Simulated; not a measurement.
# O6W2, PBE with spin-orbit coupling: a self-consistent calculation at fixed positions

Program: an electronic-structure code (development build), plane waves with its own PAW datasets. The cell is strained, with displaced atoms. It was generated, and needn't be a real material.

## Input

Lengths are in Å, energies in eV and positions fractional. Keys for the starting density, mixing and convergence are left out.

```yaml
crystal:
  lattice:
    - [5.48524888, 0.0094788, 0.02344096]
    - [0.0094788, 5.55766043, 0.00376611]
    - [0.0157946, 0.00253762, 3.72280731]
  atoms:
    - { symbol: O, position: [0.24610709, 0.25437182, 0.47545969] }
    - { symbol: O, position: [0.76197878, 0.76859869, 0.48666735] }
    - { symbol: W, position: [0.25833482, 0.25146143, 0.93858808], spin: 1, spin_axis: [0.00424, 0.00068, 0.99999] }
    - { symbol: W, position: [0.74786171, 0.74833, 0.07208605], spin: 1, spin_axis: [0.00424, 0.00068, 0.99999] }
    - { symbol: O, position: [0.99002462, 0.01403598, 0.03429511] }
    - { symbol: O, position: [0.50011722, 0.0117351, 0.00422076] }
    - { symbol: O, position: [0.51468065, 0.49823399, 0.98788701] }
    - { symbol: O, position: [0.99270776, 0.50566, 0.99209939] }
kpoints:
  mp_grid: { grid: [4, 3, 5], shift: [0.5, 0.0, 0.0] }
magnetization:
  noncollinear: true
  spin_orbit: true
scf:
  occupations: { method: fermi_dirac }
hamiltonian:
  pseudopotentials: { kind: paw_fr }
  xc: pbe
basis:
  ecutwfc: 420
```

## Result

- Free energy: -24223.8416 eV per cell, -3027.9802 eV per atom (its zero depends on the PAW datasets)
- Energy extrapolated to zero smearing: -24223.8396 eV per cell
- Valence electrons: 64
- k-points at the start of the run: 60
- Spin: spinor wavefunctions, with every site's spin moment under 0.01 μB

Electrons near each atom are the smooth valence density's integral over a sphere (radii in Å: O 0.95, W 1.40). The spheres may overlap, only waves up to 11 Å⁻¹ are summed, and the values aren't ionic charges.

| Atom | Electrons |
|---|---|
| O 1 | 5.90 |
| O 2 | 6.14 |
| W 3 | 13.41 |
| W 4 | 14.15 |
| O 5 | 5.69 |
| O 6 | 5.75 |
| O 7 | 5.75 |
| O 8 | 5.72 |

Long-wave Fourier components of the smooth valence density, as its integral over the cell times exp(-iG·r), in electrons:

| h k l | d, Å | Re | Im |
|---|---|---|---|
| 0 1 0 | 5.558 | 0.26 | -0.84 |
| 1 0 0 | 5.485 | -0.10 | 1.11 |
| 1 1 0 | 3.911 | -27.8 | 1.09 |
| 1 -1 0 | 3.897 | 27.8 | -0.48 |
| 0 0 1 | 3.723 | 25.8 | -2.31 |
| 0 1 1 | 3.095 | 4.98 | -2.43 |
| 1 0 1 | 3.092 | 4.76 | -0.38 |
| 0 1 -1 | 3.091 | -6.27 | 0.94 |
| 1 0 -1 | 3.068 | -6.66 | 1.86 |
| 0 2 0 | 2.779 | -4.46 | -0.44 |
| 2 0 0 | 2.743 | -4.40 | 1.09 |
| 1 1 1 | 2.706 | -3.48 | -0.03 |
| 1 -1 1 | 2.699 | 3.37 | -3.18 |
| 1 1 -1 | 2.687 | -3.20 | -1.49 |

This state isn't known to be the ground state.
